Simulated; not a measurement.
# Ca6Ge2O2, r2SCAN: a self-consistent calculation at fixed positions

Program: an electronic-structure code (development build), plane waves with its own PAW datasets. The cell is a slab in vacuum. It was generated, and needn't be a real material.

## Input

Lengths are in Å, energies in eV and positions fractional. Keys for the starting density, mixing and convergence are left out.

```yaml
crystal:
  lattice:
    - [6.661335, 0.0, 0.0]
    - [-3.291134, 5.771036, 0.0]
    - [0.0, 0.0, 16.291201]
  atoms:
    - { symbol: Ca, position: [0.942152, 0.94297, 0.291611] }
    - { symbol: Ca, position: [0.678229, 0.380047, 0.112533] }
    - { symbol: Ca, position: [0.96669, 0.494223, 0.323196] }
    - { symbol: Ca, position: [0.373942, 0.966267, 0.316801] }
    - { symbol: Ca, position: [0.624321, 0.867641, 0.120311] }
    - { symbol: Ca, position: [0.152018, 0.340704, 0.12814] }
    - { symbol: Ge, position: [0.417014, 0.504965, 0.29483] }
    - { symbol: Ge, position: [0.116711, 0.852921, 0.109433] }
    - { symbol: O, position: [0.828135, 0.219554, 0.227033] }
    - { symbol: O, position: [0.509582, 0.600242, 0.046394] }
kpoints:
  mp_grid: { grid: [3, 3, 1], shift: [0.0, 0.5, 0.0] }
magnetization:
  spin_polarized: false
scf:
  occupations: { method: fermi_dirac }
  lower_state_search: "off"
hamiltonian:
  pseudopotentials: { kind: paw }
  xc: r2scan
basis:
  ecutwfc: 500
```

## Result

- Free energy: -20675.2911 eV per cell, -2067.5291 eV per atom (its zero depends on the PAW datasets)
- Energy extrapolated to zero smearing: -20675.2001 eV per cell
- Valence electrons: 100
- k-points at the start of the run: 5
- Spin: not polarised

Electrons near each atom are the smooth valence density's integral over a sphere (radii in Å: Ca 1.40, Ge 1.40, O 0.95). The spheres may overlap, only waves up to 11 Å⁻¹ are summed, and the values aren't ionic charges.

| Atom | Electrons |
|---|---|
| Ca 1 | 8.44 |
| Ca 2 | 8.39 |
| Ca 3 | 8.51 |
| Ca 4 | 8.41 |
| Ca 5 | 8.78 |
| Ca 6 | 8.43 |
| Ge 7 | 12.76 |
| Ge 8 | 12.71 |
| O 9 | 5.61 |
| O 10 | 5.62 |

Long-wave Fourier components of the smooth valence density, as its integral over the cell times exp(-iG·r), in electrons:

| h k l | d, Å | Re | Im |
|---|---|---|---|
| 0 0 1 | 16.291 | 23.9 | -76.5 |
| 0 0 2 | 8.146 | -27.1 | -19.3 |
| 1 0 0 | 5.787 | 0.36 | -4.52 |
| 0 1 0 | 5.771 | -6.30 | 6.63 |
| 1 -1 0 | 5.752 | 4.89 | 2.83 |
| 1 0 1 | 5.453 | -5.16 | -0.63 |
| 1 0 -1 | 5.453 | 1.82 | 4.84 |
| 0 1 1 | 5.440 | 1.91 | 8.07 |
| 0 1 -1 | 5.440 | -1.97 | 0.89 |
| 0 0 3 | 5.430 | 10.3 | -10.0 |
| 1 -1 1 | 5.424 | 8.29 | -2.58 |
| 1 -1 -1 | 5.424 | 1.39 | 1.62 |
| 1 0 2 | 4.717 | -0.71 | -1.53 |
| 1 0 -2 | 4.717 | -9.05 | 3.24 |

This state isn't known to be the ground state.
